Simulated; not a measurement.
# Ge, PBE: a self-consistent calculation at fixed positions

Program: an electronic-structure code (development build), plane waves with its own PAW datasets. The system is an isolated atom, molecule or cluster in a periodic box.

## Input

Lengths are in Å, energies in eV and positions fractional. Keys for the starting density, mixing and convergence are left out.

```yaml
crystal:
  lattice:
    - [10.273377, 0.0, 0.0]
    - [0.0, 8.329166, 0.0]
    - [0.0, 0.0, 10.058368]
  atoms:
    - { symbol: Ge, position: [0.65571, 0.687326, 0.074834] }
kpoints:
  mp_grid: { grid: [1, 1, 1], shift: [0.0, 0.0, 0.0] }
magnetization:
  spin_polarized: false
scf:
  occupations: { method: fermi_dirac, width: 0.0219 }
  lower_state_search: "off"
hamiltonian:
  pseudopotentials: { kind: paw }
  xc: pbe
basis:
  ecutwfc: 420
```

## Result

- Free energy: -4290.5471 eV per cell, -4290.5471 eV per atom (its zero depends on the PAW datasets)
- Energy extrapolated to zero smearing: -4290.5053 eV per cell
- Valence electrons: 14
- k-points at the start of the run: 1
- Spin: not polarised

Electrons near each atom are the smooth valence density's integral over a sphere (radii in Å: Ge 1.40). The spheres may overlap, only waves up to 11 Å⁻¹ are summed, and the values aren't ionic charges.

| Atom | Electrons |
|---|---|
| Ge 1 | 12.31 |

Long-wave Fourier components of the smooth valence density, as its integral over the cell times exp(-iG·r), in electrons:

| h k l | d, Å | Re | Im |
|---|---|---|---|
| 1 0 0 | 10.273 | -7.47 | 11.1 |
| 0 0 1 | 10.058 | 11.9 | -6.05 |
| 0 1 0 | 8.329 | -5.03 | 12.1 |
| 1 0 1 | 7.187 | -1.56 | 12.7 |
| 1 0 -1 | 7.187 | -11.2 | 6.23 |
| 1 1 0 | 6.470 | -6.94 | -10.5 |
| 1 -1 0 | 6.470 | 12.3 | 2.48 |
| 0 1 1 | 6.415 | 0.96 | 12.5 |
| 0 1 -1 | 6.415 | -9.56 | 8.16 |
| 1 1 1 | 5.441 | -10.5 | -5.97 |
| 1 1 -1 | 5.441 | -1.38 | -12.0 |
| 1 -1 1 | 5.441 | 11.7 | -3.25 |
| 1 -1 -1 | 5.441 | 9.50 | 7.51 |
| 2 0 0 | 5.137 | -4.48 | -11.0 |

This state isn't known to be the ground state.
